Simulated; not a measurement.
# Ni2Te2, r2SCAN: a self-consistent calculation at fixed positions

Program: an electronic-structure code (development build), plane waves with its own PAW datasets. The cell is a known structure type with other elements put in, at an estimated volume. It was generated, and needn't be a real material.

## Input

Lengths are in Å, energies in eV and positions fractional. Keys for the starting density, mixing and convergence are left out.

```yaml
crystal:
  lattice:
    - [5.62699821, 2.81349911, 2.81349911]
    - [2.81349911, 5.62699821, 2.81349911]
    - [2.81349911, 2.81349911, 5.62699821]
  atoms:
    - { symbol: Ni, position: [0.0, 0.0, 0.0], spin: 2.0 }
    - { symbol: Ni, position: [0.5, 0.5, 0.5], spin: 2.0 }
    - { symbol: Te, position: [0.25, 0.25, 0.25] }
    - { symbol: Te, position: [0.75, 0.75, 0.75] }
kpoints:
  mp_grid: { grid: [5, 5, 5], shift: [0.0, 0.0, 0.0] }
magnetization:
  spin_polarized: true
scf:
  occupations: { method: fermi_dirac }
hamiltonian:
  pseudopotentials: { kind: paw }
  xc: r2scan
basis:
  ecutwfc: 500
```

## Result

- Free energy: -25680.1664 eV per cell, -6420.0416 eV per atom (its zero depends on the PAW datasets)
- Energy extrapolated to zero smearing: -25680.1352 eV per cell
- Valence electrons: 68
- k-points at the start of the run: 63 (the crystal's symmetry wasn't imposed)
- Spin: collinear
- Total spin moment of the cell: about 0.0 μB

Electrons near each atom are the smooth valence density's integral over a sphere (radii in Å: Ni 1.38, Te 1.40). The spheres may overlap, only waves up to 11 Å⁻¹ are summed, and the values aren't ionic charges. The spin moments are the program's own, from other spheres that don't overlap.

| Atom | Electrons | Spin moment, μB |
|---|---|---|
| Ni 1 | 17.12 | -1.07 |
| Ni 2 | 17.12 | 1.07 |
| Te 3 | 14.13 | 0.00 |
| Te 4 | 14.13 | 0.00 |

Long-wave Fourier components of the smooth valence density, as the integral over the cell of the density times exp(-iG·r), in electrons:

| h k l | d, Å | Re | Im |
|---|---|---|---|
| 2 2 2 | 3.249 | 8.06 | 0.00 |
| 1 0 1 | 3.249 | 8.05 | 0.00 |
| 0 1 1 | 3.249 | 8.05 | 0.00 |
| 1 1 0 | 3.249 | 8.05 | 0.00 |
| 1 1 2 | 2.813 | 43.9 | 0.00 |
| 2 1 1 | 2.813 | 43.9 | 0.00 |
| 1 2 1 | 2.813 | 43.9 | 0.00 |
| 3 2 3 | 1.989 | 32.8 | 0.00 |
| 3 3 2 | 1.989 | 32.8 | 0.00 |
| 2 3 3 | 1.989 | 32.8 | 0.00 |
| 1 0 -1 | 1.989 | 32.8 | 0.00 |
| 0 1 -1 | 1.989 | 32.8 | 0.00 |
| 1 -1 0 | 1.989 | 32.8 | 0.00 |
| 4 3 3 | 1.697 | 8.75 | 0.00 |

This state isn't known to be the ground state.
